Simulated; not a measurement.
# O4S2Nd4, PBE +U: a self-consistent calculation at fixed positions

Program: an electronic-structure code (development build), plane waves with its own PAW datasets. The cell matches entry 4124662 of the Crystallography Open Database, at 0.977 times its volume per atom.

## Input

Lengths are in Å, energies in eV and positions fractional. Keys for the starting density, mixing and convergence are left out.

```yaml
crystal:
  lattice:
    - [7.83150548, 0.0, 0.0]
    - [-1.95787637, 3.39114508, 0.0]
    - [0.0, 0.0, 6.73795264]
  atoms:
    - { symbol: O, position: [0.16665, 0.6667, 0.64] }
    - { symbol: O, position: [0.66665, 0.6667, 0.64] }
    - { symbol: O, position: [0.33335, 0.3333, 0.36] }
    - { symbol: O, position: [0.83335, 0.3333, 0.36] }
    - { symbol: S, position: [0.0, 0.0, 0.0] }
    - { symbol: S, position: [0.5, 0.0, 0.0] }
    - { symbol: Nd, position: [0.16665, 0.6667, 0.29], spin: 3.0 }
    - { symbol: Nd, position: [0.66665, 0.6667, 0.29], spin: -3.0 }
    - { symbol: Nd, position: [0.33335, 0.3333, 0.71], spin: 3.0 }
    - { symbol: Nd, position: [0.83335, 0.3333, 0.71], spin: -3.0 }
kpoints:
  mp_grid: { grid: [3, 5, 3], shift: [0.0, 0.5, 0.5] }
magnetization:
  spin_polarized: true
scf:
  occupations: { method: fermi_dirac }
hamiltonian:
  pseudopotentials: { kind: paw }
  xc: pbe
  hubbard:
    projectors: all-electron-ortho-atomic
    sites: [{ species: Nd, l: f, u_eff: 6.9 }]
basis:
  ecutwfc: 420
```

## Result

- Free energy: -33414.9670 eV per cell, -3341.4967 eV per atom (its zero depends on the PAW datasets)
- Energy extrapolated to zero smearing: -33414.9670 eV per cell
- Valence electrons: 92
- k-points at the start of the run: 23
- Spin: collinear
- Total spin moment of the cell: about 0.0 μB

Electrons near each atom are the smooth valence density's integral over a sphere (radii in Å: O 0.95, S 1.32, Nd 1.40). The spheres may overlap, only waves up to 11 Å⁻¹ are summed, and the values aren't ionic charges. The spin moments are the program's own, from other spheres that don't overlap.

| Atom | Electrons | Spin moment, μB |
|---|---|---|
| O 1 | 5.73 | -0.01 |
| O 2 | 5.73 | 0.01 |
| O 3 | 5.73 | -0.01 |
| O 4 | 5.73 | 0.01 |
| S 5 | 5.42 | 0.00 |
| S 6 | 5.42 | 0.00 |
| Nd 7 | 11.56 | 2.87 |
| Nd 8 | 11.56 | -2.87 |
| Nd 9 | 11.56 | 2.87 |
| Nd 10 | 11.56 | -2.87 |

Long-wave Fourier components of the smooth valence density, as its integral over the cell times exp(-iG·r), in electrons:

| h k l | d, Å | Re | Im |
|---|---|---|---|
| 0 0 1 | 6.738 | -15.6 | 0.00 |
| 0 1 0 | 3.391 | -18.5 | 0.00 |
| 2 0 0 | 3.391 | -18.5 | 0.00 |
| 2 -1 0 | 3.391 | -18.5 | 0.00 |
| 0 0 2 | 3.369 | -23.3 | 0.00 |
| 0 1 1 | 3.029 | 24.7 | 0.00 |
| 0 1 -1 | 3.029 | 4.91 | 0.00 |
| 2 0 1 | 3.029 | 4.91 | 0.00 |
| 2 0 -1 | 3.029 | 24.7 | 0.00 |
| 2 -1 1 | 3.029 | 24.7 | 0.00 |
| 2 -1 -1 | 3.029 | 4.92 | 0.00 |
| 0 1 2 | 2.390 | 17.7 | 0.00 |
| 0 1 -2 | 2.390 | 7.58 | 0.00 |
| 2 0 2 | 2.390 | 7.58 | 0.00 |

This state isn't known to be the ground state. An open f shell has many self-consistent states, and a run often ends in a higher one.
